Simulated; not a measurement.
# Ta3S6Ni, PBE +U: a self-consistent calculation at fixed positions

Program: an electronic-structure code (development build), plane waves with its own PAW datasets. The cell is a known structure type with other elements put in, then strained and with its atoms displaced. It was generated, and needn't be a real material.

## Input

Lengths are in Å, energies in eV and positions fractional. Keys for the starting density, mixing and convergence are left out.

```yaml
crystal:
  lattice:
    - [6.131624, -0.04998, 0.040375]
    - [-3.109096, 5.154968, 0.054983]
    - [-3.041376, 1.818535, 5.780675]
  atoms:
    - { symbol: Ta, position: [0.327467, 0.656861, 0.016326] }
    - { symbol: Ta, position: [0.654264, 0.329664, 0.993053] }
    - { symbol: S, position: [0.583522, 0.766719, 0.738755] }
    - { symbol: S, position: [0.234358, 0.085267, 0.738267] }
    - { symbol: S, position: [0.919879, 0.413039, 0.747049] }
    - { symbol: S, position: [0.417982, 0.237204, 0.265235] }
    - { symbol: S, position: [0.762319, 0.911424, 0.262341] }
    - { symbol: S, position: [0.075097, 0.578799, 0.256623] }
    - { symbol: Ta, position: [0.994408, 0.003109, 0.995362] }
    - { symbol: Ni, position: [0.49956, 0.496701, 0.488728], spin: 2.0 }
kpoints:
  mp_grid: { grid: [4, 4, 3], shift: [0.0, 0.0, 0.0] }
magnetization:
  spin_polarized: true
scf:
  occupations: { method: fermi_dirac }
hamiltonian:
  pseudopotentials: { kind: paw }
  xc: pbe
  hubbard:
    projectors: all-electron-ortho-atomic
    sites:
      - { species: Ni, l: d, u_eff: 1.22 }
      - { species: S, l: p, u_eff: 0.0 }
    v: [{ species: [Ni, S], l: [d, p], v: 0.89, r_cut: 2.835 }]
basis:
  ecutwfc: 420
```

## Result

- Free energy: -41057.0595 eV per cell, -4105.7060 eV per atom (its zero depends on the PAW datasets)
- Energy extrapolated to zero smearing: -41056.9637 eV per cell
- Valence electrons: 93
- k-points at the start of the run: 26
- Spin: collinear
- Total spin moment of the cell: about 0.5 μB

Electrons near each atom are the smooth valence density's integral over a sphere (radii in Å: Ta 1.40, S 1.32, Ni 1.38). The spheres may overlap, only waves up to 11 Å⁻¹ are summed, and the values aren't ionic charges. The spin moments are the program's own, from other spheres that don't overlap.

| Atom | Electrons | Spin moment, μB |
|---|---|---|
| Ta 1 | 11.21 | 0.01 |
| Ta 2 | 11.16 | 0.01 |
| S 3 | 5.45 | 0.01 |
| S 4 | 5.49 | 0.02 |
| S 5 | 5.51 | 0.01 |
| S 6 | 5.49 | 0.02 |
| S 7 | 5.50 | 0.02 |
| S 8 | 5.50 | 0.01 |
| Ta 9 | 11.28 | -0.03 |
| Ni 10 | 17.64 | 0.41 |

Long-wave Fourier components of the smooth valence density, as the integral over the cell of the density times exp(-iG·r), in electrons:

| h k l | d, Å | Re | Im |
|---|---|---|---|
| 0 0 1 | 5.774 | 13.1 | -1.47 |
| 1 -1 -1 | 5.074 | -15.8 | 1.36 |
| 1 0 0 | 5.038 | -15.5 | -0.12 |
| 0 1 0 | 4.878 | -15.6 | -1.06 |
| 1 -1 0 | 4.515 | 16.4 | 0.22 |
| 0 1 1 | 4.470 | 16.3 | 1.72 |
| 1 0 -1 | 4.421 | 16.5 | -1.70 |
| 1 0 1 | 3.378 | 13.5 | 1.39 |
| 1 -1 -2 | 3.359 | 12.6 | -3.01 |
| 0 1 -1 | 3.262 | 12.5 | -1.84 |
| 2 -1 -1 | 3.065 | 25.4 | 0.48 |
| 1 -2 -1 | 3.007 | 25.7 | -1.15 |
| 1 1 0 | 2.965 | 24.8 | 1.60 |
| 0 1 2 | 2.910 | -11.8 | -1.89 |

This state isn't known to be the ground state.
